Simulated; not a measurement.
# LiMgPH, r2SCAN: a self-consistent calculation at fixed positions

Program: an electronic-structure code (development build), plane waves with its own PAW datasets. The cell is a crystal's, with a point defect. It was generated, and needn't be a real material.

## Input

Lengths are in Å, energies in eV and positions fractional. Keys for the starting density, mixing and convergence are left out.

```yaml
crystal:
  lattice:
    - [0.031928, 3.080144, 3.148361]
    - [3.090163, 0.042414, 3.137875]
    - [3.109205, 3.088699, 0.023373]
  atoms:
    - { symbol: Li, position: [0.724658, 0.730895, 0.754124] }
    - { symbol: Mg, position: [0.23094, 0.256183, 0.250422] }
    - { symbol: P, position: [0.995531, 0.987053, 0.999451] }
    - { symbol: H, position: [0.470478, 0.526285, 0.571612] }
kpoints:
  mp_grid: { grid: [5, 5, 5], shift: [0.0, 0.5, 0.0] }
magnetization:
  spin_polarized: false
scf:
  occupations: { method: gaussian, width: 0.0147 }
  lower_state_search: "off"
hamiltonian:
  pseudopotentials: { kind: paw }
  xc: r2scan
basis:
  ecutwfc: 500
```

## Result

- Free energy: -2907.3043 eV per cell, -726.8261 eV per atom (its zero depends on the PAW datasets)
- Energy extrapolated to zero smearing: -2907.3043 eV per cell
- Valence electrons: 19
- k-points at the start of the run: 63
- Spin: not polarised

Electrons near each atom are the smooth valence density's integral over a sphere (radii in Å: Li 1.40, Mg 1.40, P 1.39, H 0.66). The spheres may overlap, only waves up to 11 Å⁻¹ are summed, and the values aren't ionic charges.

| Atom | Electrons |
|---|---|
| Li 1 | 2.69 |
| Mg 2 | 8.87 |
| P 3 | 4.46 |
| H 4 | 0.51 |

Long-wave Fourier components of the smooth valence density, as its integral over the cell times exp(-iG·r), in electrons:

| h k l | d, Å | Re | Im |
|---|---|---|---|
| 1 1 1 | 3.609 | 1.77 | 6.23 |
| 0 0 1 | 3.573 | 1.87 | -5.22 |
| 1 0 0 | 3.559 | 2.33 | -5.60 |
| 0 1 0 | 3.543 | 1.17 | -5.22 |
| 1 1 0 | 3.131 | -6.26 | -0.87 |
| 0 1 1 | 3.083 | -6.44 | -0.11 |
| 1 0 1 | 3.063 | -6.31 | -1.22 |
| 2 1 1 | 2.201 | 8.39 | 1.79 |
| 1 2 1 | 2.201 | 8.43 | 0.66 |
| 1 0 -1 | 2.193 | 8.46 | 1.32 |
| 1 1 2 | 2.191 | 8.42 | 0.52 |
| 0 1 -1 | 2.178 | 8.48 | 0.17 |
| 1 -1 0 | 2.155 | 8.36 | 1.14 |
| 2 2 1 | 1.892 | -0.11 | -4.10 |

This state isn't known to be the ground state.
